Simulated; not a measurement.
# Ta2Ga6, r2SCAN: a self-consistent calculation at fixed positions

Program: an electronic-structure code (development build), plane waves with its own PAW datasets. The cell is a slab in vacuum. It was generated, and needn't be a real material.

## Input

Lengths are in Å, energies in eV and positions fractional. Keys for the starting density, mixing and convergence are left out.

```yaml
crystal:
  lattice:
    - [3.65528, 0.0, 0.0]
    - [1.850459, -4.677329, 0.0]
    - [0.0, 0.0, 14.054339]
  atoms:
    - { symbol: Ta, position: [0.126775, 0.744247, 0.212114] }
    - { symbol: Ta, position: [0.305806, 0.447255, 0.449582] }
    - { symbol: Ga, position: [0.594078, 0.861056, 0.096782] }
    - { symbol: Ga, position: [0.724017, 0.599219, 0.329393] }
    - { symbol: Ga, position: [0.27751, 0.453533, 0.029592] }
    - { symbol: Ga, position: [0.46191, 0.160483, 0.274472] }
    - { symbol: Ga, position: [0.861099, 0.317034, 0.149951] }
    - { symbol: Ga, position: [0.013405, 0.033651, 0.401076] }
kpoints:
  mp_grid: { grid: [5, 4, 1], shift: [0.5, 0.0, 0.0] }
magnetization:
  spin_polarized: false
scf:
  occupations: { method: fermi_dirac }
  lower_state_search: "off"
hamiltonian:
  pseudopotentials: { kind: paw }
  xc: r2scan
basis:
  ecutwfc: 500
```

## Result

- Free energy: -42626.0487 eV per cell, -5328.2561 eV per atom (its zero depends on the PAW datasets)
- Energy extrapolated to zero smearing: -42625.9511 eV per cell
- Valence electrons: 104
- k-points at the start of the run: 11
- Spin: not polarised

Electrons near each atom are the smooth valence density's integral over a sphere (radii in Å: Ta 1.40, Ga 1.40). The spheres may overlap, only waves up to 11 Å⁻¹ are summed, and the values aren't ionic charges.

| Atom | Electrons |
|---|---|
| Ta 1 | 11.44 |
| Ta 2 | 11.02 |
| Ga 3 | 12.24 |
| Ga 4 | 12.52 |
| Ga 5 | 11.94 |
| Ga 6 | 12.41 |
| Ga 7 | 12.35 |
| Ga 8 | 12.22 |

Long-wave Fourier components of the smooth valence density, as its integral over the cell times exp(-iG·r), in electrons:

| h k l | d, Å | Re | Im |
|---|---|---|---|
| 0 0 1 | 14.054 | 3.14 | -67.2 |
| 0 0 2 | 7.027 | -3.45 | -0.28 |
| 0 0 3 | 4.685 | 3.29 | -20.4 |
| 0 1 0 | 4.677 | -9.46 | -3.39 |
| 0 1 1 | 4.438 | -4.68 | 3.64 |
| 0 1 -1 | 4.438 | -3.67 | 2.58 |
| 0 1 2 | 3.894 | -6.39 | -1.72 |
| 0 1 -2 | 3.894 | -11.6 | -3.39 |
| 0 0 4 | 3.514 | -5.40 | -1.90 |
| 1 1 0 | 3.410 | -2.85 | 6.15 |
| 1 0 0 | 3.399 | -1.95 | -2.40 |
| 1 1 1 | 3.314 | -11.2 | 4.29 |
| 1 1 -1 | 3.314 | -7.75 | -0.34 |
| 0 1 3 | 3.310 | -3.98 | 2.74 |

This state isn't known to be the ground state.
